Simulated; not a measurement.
# IrF6LaSrAs2Cd2, a composed functional: a self-consistent calculation at fixed positions

Program: an electronic-structure code (development build), plane waves with its own PAW datasets. The cell is a stack of two films. It was generated, and needn't be a real material.

## Input

Lengths are in Å, energies in eV and positions fractional. Keys for the starting density, mixing and convergence are left out.

```yaml
crystal:
  lattice:
    - [4.791283, -0.0277, -0.000574]
    - [-0.298995, -4.784466, 0.002821]
    - [-0.001378, -0.006715, 11.431942]
  atoms:
    - { symbol: Ir, position: [0.277077, 0.617077, 0.251416] }
    - { symbol: F, position: [0.149441, 0.908567, 0.353206] }
    - { symbol: F, position: [0.611523, 0.883536, 0.225701] }
    - { symbol: F, position: [0.480467, 0.504339, 0.389636] }
    - { symbol: F, position: [0.386801, 0.326343, 0.146023] }
    - { symbol: F, position: [0.938767, 0.375561, 0.278306] }
    - { symbol: F, position: [0.087239, 0.717703, 0.11114] }
    - { symbol: La, position: [0.832221, 0.196879, 0.050685] }
    - { symbol: Sr, position: [0.599237, 0.121851, 0.776233] }
    - { symbol: As, position: [0.087453, 0.613034, 0.891555] }
    - { symbol: As, position: [0.093929, 0.625019, 0.674393] }
    - { symbol: Cd, position: [0.59798, 0.623232, 0.54986] }
    - { symbol: Cd, position: [0.096587, 0.112073, 0.526866] }
kpoints:
  mp_grid: { grid: [4, 4, 2], shift: [0.5, 0.5, 0.5] }
magnetization:
  spin_polarized: false
scf:
  occupations: { method: fermi_dirac, width: 0.0334 }
  lower_state_search: "off"
hamiltonian:
  pseudopotentials: { kind: paw }
  xc: { exchange: { b88: 0.73, rpbe: 0.27 }, correlation: pbe }
basis:
  ecutwfc: 420
```

## Result

- Free energy: -52926.5568 eV per cell, -4071.2736 eV per atom (its zero depends on the PAW datasets)
- Energy extrapolated to zero smearing: -52926.5553 eV per cell
- Valence electrons: 150
- k-points at the start of the run: 16
- Spin: not polarised

Electrons near each atom are the smooth valence density's integral over a sphere (radii in Å: Ir 1.40, F 0.96, La 1.40, Sr 1.40, As 1.40, Cd 1.40). The spheres may overlap, only waves up to 11 Å⁻¹ are summed, and the values aren't ionic charges.

| Atom | Electrons |
|---|---|
| Ir 1 | 16.61 |
| F 2 | 6.73 |
| F 3 | 6.70 |
| F 4 | 6.78 |
| F 5 | 6.75 |
| F 6 | 6.70 |
| F 7 | 6.76 |
| La 8 | 8.08 |
| Sr 9 | 8.01 |
| As 10 | 14.01 |
| As 11 | 14.03 |
| Cd 12 | 18.80 |
| Cd 13 | 18.59 |

Long-wave Fourier components of the smooth valence density, as its integral over the cell times exp(-iG·r), in electrons:

| h k l | d, Å | Re | Im |
|---|---|---|---|
| 0 0 1 | 11.432 | -22.1 | -12.5 |
| 0 0 2 | 5.716 | -3.13 | -15.5 |
| 0 1 0 | 4.786 | -25.4 | 19.7 |
| 1 0 0 | 4.784 | 16.0 | -23.4 |
| 0 1 1 | 4.417 | -2.43 | -3.10 |
| 1 0 -1 | 4.413 | 16.6 | -6.97 |
| 0 1 -1 | 4.413 | -0.20 | -5.21 |
| 1 0 1 | 4.413 | -2.25 | 13.4 |
| 0 0 3 | 3.811 | -15.0 | 26.9 |
| 0 1 2 | 3.672 | 9.26 | -9.54 |
| 1 0 -2 | 3.669 | 2.25 | 6.91 |
| 1 0 2 | 3.668 | 9.57 | 11.4 |
| 0 1 -2 | 3.667 | 8.34 | -10.8 |
| 1 -1 0 | 3.483 | -5.84 | 8.88 |

This state isn't known to be the ground state.
